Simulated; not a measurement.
# Tb4In2Sn4, revPBE: a self-consistent calculation at fixed positions

Program: an electronic-structure code (development build), plane waves with its own PAW datasets. The cell is a known structure type with other elements put in, at an estimated volume. It was generated, and needn't be a real material.

## Input

Lengths are in Å, energies in eV and positions fractional. Keys for the starting density, mixing and convergence are left out.

```yaml
crystal:
  lattice:
    - [7.776462, 0.0, 0.0]
    - [0.0, 7.776462, 0.0]
    - [0.0, 0.0, 4.461798]
  atoms:
    - { symbol: Tb, position: [0.17836, 0.67836, 0.5] }
    - { symbol: Tb, position: [0.32164, 0.17836, 0.5] }
    - { symbol: Tb, position: [0.82164, 0.32164, 0.5] }
    - { symbol: Tb, position: [0.67836, 0.82164, 0.5] }
    - { symbol: In, position: [0.0, 0.0, 0.0] }
    - { symbol: In, position: [0.5, 0.5, 0.0] }
    - { symbol: Sn, position: [0.37868, 0.87868, 0.0] }
    - { symbol: Sn, position: [0.12132, 0.37868, 0.0] }
    - { symbol: Sn, position: [0.62132, 0.12132, 0.0] }
    - { symbol: Sn, position: [0.87868, 0.62132, 0.0] }
kpoints:
  mp_grid: { grid: [3, 3, 4], shift: [0.5, 0.5, 0.0] }
magnetization:
  spin_polarized: false
scf:
  occupations: { method: fermi_dirac }
  lower_state_search: "off"
hamiltonian:
  pseudopotentials: { kind: paw }
  xc: revpbe
basis:
  ecutwfc: 420
```

## Result

- Free energy: -75120.6411 eV per cell, -7512.0641 eV per atom (its zero depends on the PAW datasets)
- Energy extrapolated to zero smearing: -75118.9392 eV per cell
- Valence electrons: 158
- k-points at the start of the run: 9
- Spin: not polarised

Electrons near each atom are the smooth valence density's integral over a sphere (radii in Å: Tb 1.40, In 1.40, Sn 1.40). The spheres may overlap, only waves up to 11 Å⁻¹ are summed, and the values aren't ionic charges.

| Atom | Electrons |
|---|---|
| Tb 1 | 16.86 |
| Tb 2 | 16.86 |
| Tb 3 | 16.86 |
| Tb 4 | 16.86 |
| In 5 | 11.41 |
| In 6 | 11.41 |
| Sn 7 | 12.46 |
| Sn 8 | 12.46 |
| Sn 9 | 12.46 |
| Sn 10 | 12.46 |

Long-wave Fourier components of the smooth valence density, as its integral over the cell times exp(-iG·r), in electrons:

| h k l | d, Å | Re | Im |
|---|---|---|---|
| 1 1 0 | 5.499 | -14.9 | 0.00 |
| 1 -1 0 | 5.499 | -14.9 | 0.00 |
| 0 0 1 | 4.462 | 3.46 | 0.00 |
| 0 2 0 | 3.888 | -14.0 | 0.00 |
| 2 0 0 | 3.888 | -14.0 | 0.00 |
| 1 2 0 | 3.478 | -10.8 | 0.00 |
| 1 -2 0 | 3.478 | 10.8 | 0.00 |
| 2 1 0 | 3.478 | 10.8 | 0.00 |
| 2 -1 0 | 3.478 | -10.8 | 0.00 |
| 1 1 1 | 3.465 | 7.54 | 0.00 |
| 1 1 -1 | 3.465 | 7.54 | 0.00 |
| 1 -1 1 | 3.465 | 7.54 | 0.00 |
| 1 -1 -1 | 3.465 | 7.54 | 0.00 |
| 0 2 1 | 2.931 | 44.6 | 0.00 |

This state isn't known to be the ground state.
